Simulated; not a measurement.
# PCu, PBE: a self-consistent calculation at fixed positions

Program: an electronic-structure code (development build), plane waves with its own PAW datasets. The system is an isolated atom, molecule or cluster in a periodic box.

## Input

Lengths are in Å, energies in eV and positions fractional. Keys for the starting density, mixing and convergence are left out.

```yaml
crystal:
  lattice:
    - [6.5673, 0.0, 0.0]
    - [0.0, 9.024971, 0.0]
    - [0.0, 0.0, 11.08361]
  atoms:
    - { symbol: P, position: [0.307731, 0.632672, 0.816435] }
    - { symbol: Cu, position: [0.497813, 0.818, 0.049521] }
kpoints:
  mp_grid: { grid: [1, 1, 1], shift: [0.0, 0.0, 0.0] }
magnetization:
  spin_polarized: false
scf:
  occupations: { method: fermi_dirac }
  lower_state_search: "off"
hamiltonian:
  pseudopotentials: { kind: paw }
  xc: pbe
basis:
  ecutwfc: 420
```

## Result

- Free energy: -7373.6185 eV per cell, -3686.8093 eV per atom (its zero depends on the PAW datasets)
- Energy extrapolated to zero smearing: -7373.4750 eV per cell
- Valence electrons: 24
- k-points at the start of the run: 1
- Spin: not polarised

Electrons near each atom are the smooth valence density's integral over a sphere (radii in Å: P 1.39, Cu 1.40). The spheres may overlap, only waves up to 11 Å⁻¹ are summed, and the values aren't ionic charges.

| Atom | Electrons |
|---|---|
| P 1 | 3.71 |
| Cu 2 | 17.85 |

Long-wave Fourier components of the smooth valence density, as its integral over the cell times exp(-iG·r), in electrons:

| h k l | d, Å | Re | Im |
|---|---|---|---|
| 0 0 1 | 11.084 | 19.5 | -1.32 |
| 0 1 0 | 9.025 | 4.52 | 20.0 |
| 0 1 1 | 6.998 | 8.03 | 12.0 |
| 0 1 -1 | 6.998 | 3.73 | 21.5 |
| 1 0 0 | 6.567 | -19.1 | -4.04 |
| 1 0 1 | 5.650 | -14.0 | 2.37 |
| 1 0 -1 | 5.650 | -20.1 | -5.74 |
| 0 0 2 | 5.542 | 11.7 | -7.31 |
| 1 1 0 | 5.310 | -3.52 | -14.5 |
| 1 -1 0 | 5.310 | -8.94 | 18.7 |
| 1 1 1 | 4.789 | -10.9 | -9.47 |
| 1 1 -1 | 4.789 | 0.62 | -19.0 |
| 1 -1 1 | 4.789 | -5.47 | 16.5 |
| 1 -1 -1 | 4.789 | -9.44 | 14.9 |

This state isn't known to be the ground state.
